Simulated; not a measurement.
# Se8Rb2Co4C2, a composed functional: a self-consistent calculation at fixed positions

Program: an electronic-structure code (development build), plane waves with its own PAW datasets. The cell is a known structure type with other elements put in, at an estimated volume. It was generated, and needn't be a real material.

## Input

Lengths are in Å, energies in eV and positions fractional. Keys for the starting density, mixing and convergence are left out.

```yaml
crystal:
  lattice:
    - [5.59345783, 0.0, 0.0]
    - [2.79672892, -9.40729965, 0.0]
    - [0.0, 0.0, -7.57186325]
  atoms:
    - { symbol: Se, position: [0.50617, 0.58206, 0.75] }
    - { symbol: Se, position: [0.08823, 0.41794, 0.25] }
    - { symbol: Rb, position: [0.11458, 0.36584, 0.75] }
    - { symbol: Rb, position: [0.48042, 0.63416, 0.25] }
    - { symbol: Co, position: [0.5649, 0.0, 0.0] }
    - { symbol: Co, position: [0.5649, 0.0, 0.5] }
    - { symbol: Co, position: [0.14978, 0.78764, 0.75] }
    - { symbol: Co, position: [0.93742, 0.21236, 0.25] }
    - { symbol: C, position: [0.653, 0.78288, 0.75] }
    - { symbol: C, position: [0.43588, 0.21712, 0.25] }
    - { symbol: Se, position: [0.89768, 0.78426, 0.00446] }
    - { symbol: Se, position: [0.89768, 0.78426, 0.49554] }
    - { symbol: Se, position: [0.68194, 0.21574, 0.99554] }
    - { symbol: Se, position: [0.68194, 0.21574, 0.50446] }
    - { symbol: Se, position: [0.30342, 0.99216, 0.75] }
    - { symbol: Se, position: [0.29558, 0.00784, 0.25] }
kpoints:
  mp_grid: { grid: [4, 2, 3], shift: [0.0, 0.0, 0.5] }
magnetization:
  spin_polarized: false
scf:
  occupations: { method: fermi_dirac }
  lower_state_search: "off"
hamiltonian:
  pseudopotentials: { kind: paw }
  xc: { exchange: pbe, correlation: vwn5 }
basis:
  ecutwfc: 420
```

## Result

- Free energy: -71812.6387 eV per cell, -4488.2899 eV per atom (its zero depends on the PAW datasets)
- Energy extrapolated to zero smearing: -71812.3121 eV per cell
- Valence electrons: 222
- k-points at the start of the run: 12
- Spin: not polarised

Electrons near each atom are the smooth valence density's integral over a sphere (radii in Å: Se 1.40, Rb 1.40, Co 1.39, C 1.06). The spheres may overlap, only waves up to 11 Å⁻¹ are summed, and the values aren't ionic charges.

| Atom | Electrons |
|---|---|
| Se 1 | 14.94 |
| Se 2 | 14.94 |
| Rb 3 | 7.46 |
| Rb 4 | 7.46 |
| Co 5 | 16.60 |
| Co 6 | 16.60 |
| Co 7 | 16.58 |
| Co 8 | 16.58 |
| C 9 | 3.27 |
| C 10 | 3.27 |
| Se 11 | 14.98 |
| Se 12 | 14.98 |
| Se 13 | 14.98 |
| Se 14 | 14.98 |
| Se 15 | 15.04 |
| Se 16 | 15.04 |

Long-wave Fourier components of the smooth valence density, as its integral over the cell times exp(-iG·r), in electrons:

| h k l | d, Å | Re | Im |
|---|---|---|---|
| 0 1 0 | 9.407 | 48.1 | 0.00 |
| 0 1 1 | 5.899 | -40.4 | 0.00 |
| 0 1 -1 | 5.899 | 40.4 | 0.00 |
| 1 0 0 | 5.362 | -11.3 | 10.6 |
| 1 1 0 | 5.362 | -11.3 | 10.6 |
| 0 2 0 | 4.704 | -12.0 | 0.00 |
| 1 0 1 | 4.376 | 9.02 | -19.4 |
| 1 0 -1 | 4.376 | -9.02 | 19.4 |
| 1 1 1 | 4.376 | -9.02 | 19.4 |
| 1 1 -1 | 4.376 | 9.02 | -19.4 |
| 1 2 0 | 4.174 | -40.3 | -5.06 |
| 1 -1 0 | 4.174 | -40.3 | -5.06 |
| 0 2 1 | 3.995 | -6.26 | 0.00 |
| 0 2 -1 | 3.995 | 6.26 | 0.00 |

This state isn't known to be the ground state.
